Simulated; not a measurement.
# Zr6As2S4, a composed functional: a self-consistent calculation at fixed positions

Program: an electronic-structure code (development build), plane waves with its own PAW datasets. The cell is a known structure type with other elements put in, at an estimated volume. It was generated, and needn't be a real material.

## Input

Lengths are in Å, energies in eV and positions fractional. Keys for the starting density, mixing and convergence are left out.

```yaml
crystal:
  lattice:
    - [0.0, 0.0, 6.613396]
    - [6.073905, 0.0, 0.0]
    - [3.036952, 5.941875, -3.306698]
  atoms:
    - { symbol: Zr, position: [0.48, 0.77, 0.46] }
    - { symbol: Zr, position: [0.02, 0.23, 0.54] }
    - { symbol: Zr, position: [0.52, 0.23, 0.54] }
    - { symbol: Zr, position: [0.98, 0.77, 0.46] }
    - { symbol: Zr, position: [0.25, 0.5, 0.0] }
    - { symbol: Zr, position: [0.75, 0.5, 0.0] }
    - { symbol: As, position: [0.0, 0.0, 0.0] }
    - { symbol: As, position: [0.5, 0.0, 0.0] }
    - { symbol: S, position: [0.14053, 0.15197, 0.28106] }
    - { symbol: S, position: [0.85947, 0.84803, 0.71894] }
    - { symbol: S, position: [0.35947, 0.43303, 0.71894] }
    - { symbol: S, position: [0.64053, 0.56697, 0.28106] }
kpoints:
  mp_grid: { grid: [3, 4, 3], shift: [0.0, 0.0, 0.0] }
magnetization:
  spin_polarized: false
scf:
  occupations: { method: fermi_dirac }
  lower_state_search: "off"
hamiltonian:
  pseudopotentials: { kind: paw }
  xc:
    exchange: { pbe: { weight: 1.0, kappa: 1.193, mu: 0.2552 } }
    correlation: { pbe: { weight: 1.0, beta: 0.0471 } }
basis:
  ecutwfc: 420
```

## Result

- Free energy: -38745.1505 eV per cell, -3228.7625 eV per atom (its zero depends on the PAW datasets)
- Energy extrapolated to zero smearing: -38744.9899 eV per cell
- Valence electrons: 126
- k-points at the start of the run: 14
- Spin: not polarised

Electrons near each atom are the smooth valence density's integral over a sphere (radii in Å: Zr 1.40, As 1.40, S 1.32). The spheres may overlap, only waves up to 11 Å⁻¹ are summed, and the values aren't ionic charges.

| Atom | Electrons |
|---|---|
| Zr 1 | 10.21 |
| Zr 2 | 10.21 |
| Zr 3 | 10.21 |
| Zr 4 | 10.21 |
| Zr 5 | 10.06 |
| Zr 6 | 10.06 |
| As 7 | 14.01 |
| As 8 | 14.01 |
| S 9 | 5.70 |
| S 10 | 5.70 |
| S 11 | 5.70 |
| S 12 | 5.70 |

Long-wave Fourier components of the smooth valence density, as its integral over the cell times exp(-iG·r), in electrons:

| h k l | d, Å | Re | Im |
|---|---|---|---|
| 0 0 1 | 5.942 | 4.44 | 0.00 |
| 0 1 0 | 5.408 | 8.89 | 0.00 |
| 0 1 1 | 5.408 | 8.89 | 0.00 |
| 1 1 1 | 3.574 | -12.6 | 0.00 |
| 1 1 -1 | 3.574 | 12.6 | 0.00 |
| 1 -1 0 | 3.574 | 12.6 | 0.00 |
| 1 -1 -2 | 3.574 | -12.6 | 0.00 |
| 0 1 2 | 3.318 | 1.52 | 0.00 |
| 0 1 -1 | 3.318 | 1.51 | 0.00 |
| 2 0 -1 | 3.307 | -6.19 | 0.00 |
| 0 2 1 | 3.037 | 47.3 | 0.00 |
| 0 0 2 | 2.971 | 42.9 | 0.00 |
| 2 0 0 | 2.889 | 28.5 | 0.00 |
| 2 0 -2 | 2.889 | 28.5 | 0.00 |

This state isn't known to be the ground state.
